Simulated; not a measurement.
# Tm2N2, r2SCAN +U: a self-consistent calculation at fixed positions

Program: an electronic-structure code (development build), plane waves with its own PAW datasets. The cell is a known structure type with other elements put in, at an estimated volume. It was generated, and needn't be a real material.

## Input

Lengths are in Å, energies in eV and positions fractional. Keys for the starting density, mixing and convergence are left out.

```yaml
crystal:
  lattice:
    - [0.0, 4.829468, 4.829468]
    - [2.414734, 0.0, 2.414734]
    - [2.414734, 2.414734, 0.0]
  atoms:
    - { symbol: Tm, position: [0.0, 0.0, 0.0], spin: 2.0 }
    - { symbol: Tm, position: [0.5, 0.0, 0.0], spin: 2.0 }
    - { symbol: "N", position: [0.25, 0.5, 0.5] }
    - { symbol: "N", position: [0.75, 0.5, 0.5] }
kpoints:
  mp_grid: { grid: [3, 6, 6], shift: [0.5, 0.0, 0.0] }
magnetization:
  spin_polarized: true
scf:
  occupations: { method: gaussian, width: 0.0165 }
hamiltonian:
  pseudopotentials: { kind: paw }
  xc: r2scan
  hubbard:
    projectors: all-electron-ortho-atomic
    sites: [{ species: Tm, l: f, u_eff: 6.08 }]
basis:
  ecutwfc: 500
```

## Result

- Free energy: -26622.3501 eV per cell, -6655.5875 eV per atom (its zero depends on the PAW datasets)
- Energy extrapolated to zero smearing: -26622.3501 eV per cell
- Valence electrons: 56
- k-points at the start of the run: 56 (the crystal's symmetry wasn't imposed)
- Spin: collinear
- Total spin moment of the cell: about 4.0 μB

Electrons near each atom are the smooth valence density's integral over a sphere (radii in Å: Tm 1.40, N 1.02). The spheres may overlap, only waves up to 11 Å⁻¹ are summed, and the values aren't ionic charges. The spin moments are the program's own, from other spheres that don't overlap.

| Atom | Electrons | Spin moment, μB |
|---|---|---|
| Tm 1 | 20.81 | 2.00 |
| Tm 2 | 20.81 | 2.00 |
| N 3 | 4.89 | -0.03 |
| N 4 | 4.89 | -0.03 |

Long-wave Fourier components of the smooth valence density, as its integral over the cell times exp(-iG·r), in electrons:

| h k l | d, Å | Re | Im |
|---|---|---|---|
| 0 0 1 | 2.788 | 23.2 | 0.00 |
| 0 1 0 | 2.788 | 23.2 | 0.00 |
| 2 0 0 | 2.788 | 23.2 | 0.00 |
| 2 1 1 | 2.788 | 23.2 | 0.00 |
| 0 1 1 | 2.415 | 32.7 | 0.00 |
| 2 0 1 | 2.415 | 32.7 | 0.00 |
| 2 1 0 | 2.415 | 32.7 | 0.00 |
| 3 0 1 | 1.859 | -0.04 | 0.00 |
| 3 1 0 | 1.859 | 0.04 | 0.00 |
| 0 1 -1 | 1.708 | 22.0 | 0.00 |
| 2 0 -1 | 1.708 | 22.0 | 0.00 |
| 2 1 2 | 1.708 | 22.0 | 0.00 |
| 2 -1 0 | 1.708 | 22.0 | 0.00 |
| 2 2 1 | 1.708 | 22.0 | 0.00 |

This state isn't known to be the ground state. An open f shell has many self-consistent states, and a run often ends in a higher one.
